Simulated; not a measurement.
# K4HgP, PBEsol: a self-consistent calculation at fixed positions

Program: an electronic-structure code (development build), plane waves with its own PAW datasets. The cell is a crystal's, with a point defect. It was generated, and needn't be a real material.

## Input

Lengths are in Å, energies in eV and positions fractional. Keys for the starting density, mixing and convergence are left out.

```yaml
crystal:
  lattice:
    - [2.826015, 5.035512, -0.019208]
    - [-2.718753, 4.973584, 0.04183]
    - [-0.13254, -3.315652, 8.99152]
  atoms:
    - { symbol: K, position: [0.393933, 0.372203, 0.162632] }
    - { symbol: K, position: [0.584457, 0.63078, 0.828088] }
    - { symbol: Hg, position: [0.999686, 0.00603, 0.002248] }
    - { symbol: P, position: [0.90058, 0.901858, 0.733537] }
    - { symbol: K, position: [0.200908, 0.211481, 0.624556] }
    - { symbol: K, position: [0.794182, 0.788912, 0.366966] }
kpoints:
  mp_grid: { grid: [4, 4, 2], shift: [0.0, 0.5, 0.5] }
magnetization:
  spin_polarized: false
scf:
  occupations: { method: fermi_dirac }
  lower_state_search: "off"
hamiltonian:
  pseudopotentials: { kind: paw }
  xc: pbesol
basis:
  ecutwfc: 420
```

## Result

- Free energy: -20473.0430 eV per cell, -3412.1738 eV per atom (its zero depends on the PAW datasets)
- Energy extrapolated to zero smearing: -20473.0023 eV per cell
- Valence electrons: 61
- k-points at the start of the run: 16
- Spin: not polarised

Electrons near each atom are the smooth valence density's integral over a sphere (radii in Å: K 1.40, Hg 1.40, P 1.39). The spheres may overlap, only waves up to 11 Å⁻¹ are summed, and the values aren't ionic charges.

| Atom | Electrons |
|---|---|
| K 1 | 7.82 |
| K 2 | 7.84 |
| Hg 3 | 18.62 |
| P 4 | 4.33 |
| K 5 | 7.83 |
| K 6 | 7.82 |

Long-wave Fourier components of the smooth valence density, as its integral over the cell times exp(-iG·r), in electrons:

| h k l | d, Å | Re | Im |
|---|---|---|---|
| 0 0 1 | 8.997 | 15.3 | 4.33 |
| 1 1 -1 | 4.915 | 12.4 | -2.24 |
| 1 0 0 | 4.802 | 12.2 | 1.41 |
| 0 1 0 | 4.747 | 13.3 | 1.50 |
| 1 1 0 | 4.699 | 8.08 | 2.58 |
| 1 0 -1 | 4.626 | 7.16 | -2.46 |
| 0 0 2 | 4.499 | 5.23 | -1.85 |
| 0 1 -1 | 4.496 | 10.1 | -3.03 |
| 1 1 -2 | 4.010 | 8.90 | -2.82 |
| 0 1 1 | 3.954 | 7.70 | 1.19 |
| 1 0 1 | 3.931 | 8.11 | 1.02 |
| 1 1 1 | 3.679 | 34.1 | 1.11 |
| 1 0 -2 | 3.657 | 33.6 | -0.76 |
| 0 1 -2 | 3.551 | 34.0 | -2.31 |

This state isn't known to be the ground state.
